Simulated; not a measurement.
# Na2H2Pt, a composed functional: a self-consistent calculation at fixed positions

Program: an electronic-structure code (development build), plane waves with its own PAW datasets. The cell is a known structure type with other elements put in, then strained and with its atoms displaced. It was generated, and needn't be a real material.

## Input

Lengths are in Å, energies in eV and positions fractional. Keys for the starting density, mixing and convergence are left out.

```yaml
crystal:
  lattice:
    - [0.000146, 3.050094, -0.002354]
    - [4.442303, 0.000215, -0.006592]
    - [2.228117, 1.528773, -4.706577]
  atoms:
    - { symbol: Na, position: [0.314647, 0.293788, 0.349747] }
    - { symbol: Na, position: [0.647436, 0.672273, 0.640828] }
    - { symbol: H, position: [0.464567, 0.826267, 0.246238] }
    - { symbol: H, position: [0.655557, 0.211761, 0.706652] }
    - { symbol: Pt, position: [0.079883, 0.001965, 0.994675] }
kpoints:
  mp_grid: { grid: [4, 3, 3], shift: [0, 0, 0] }
magnetization:
  spin_polarized: false
scf:
  occupations: { method: cold, width: 0.0781 }
hamiltonian:
  pseudopotentials: { kind: paw }
  xc:
    exchange: hjs_pbesol
    correlation: pbesol
    exx: { coeff: 0.152, omega: 0.239 }
basis:
  ecutwfc: 420
```

## Result

The hybrid ran on the mesh above. Its free energy and density were then corrected to a 6×5×4 mesh, by adding the change that a PBEsol run showed between the two meshes.

- Free energy: -15394.3461 eV per cell, -3078.8692 eV per atom (its zero depends on the PAW datasets)
- Valence electrons: 38
- k-points at the start of the run: 19
- Spin: not polarised

Electrons near each atom are the smooth valence density's integral over a sphere (radii in Å: Na 1.40, H 0.66, Pt 1.40). The spheres may overlap, only waves up to 11 Å⁻¹ are summed, and the values aren't ionic charges.

| Atom | Electrons |
|---|---|
| Na 1 | 8.43 |
| Na 2 | 8.47 |
| H 3 | 0.62 |
| H 4 | 0.62 |
| Pt 5 | 16.91 |

Long-wave Fourier components of the smooth valence density, as its integral over the cell times exp(-iG·r), in electrons:

| h k l | d, Å | Re | Im |
|---|---|---|---|
| 0 0 1 | 4.702 | 5.01 | 0.17 |
| 0 1 1 | 4.021 | 7.41 | -0.68 |
| 0 1 0 | 4.012 | 8.49 | -0.84 |
| 1 0 1 | 2.903 | 3.99 | -5.46 |
| 1 0 0 | 2.900 | 1.75 | -5.48 |
| 0 1 2 | 2.565 | 20.5 | 2.39 |
| 0 1 -1 | 2.558 | 19.8 | 0.82 |
| 1 1 1 | 2.515 | 18.8 | -0.70 |
| 1 -1 0 | 2.514 | 19.2 | -3.88 |
| 0 0 2 | 2.351 | 4.12 | 0.06 |
| 0 2 1 | 2.221 | 19.1 | 2.70 |
| 1 1 2 | 2.220 | 0.18 | -5.26 |
| 1 -1 -1 | 2.218 | 0.52 | -3.50 |
| 1 -1 1 | 2.217 | -0.81 | -3.76 |

This state isn't known to be the ground state.
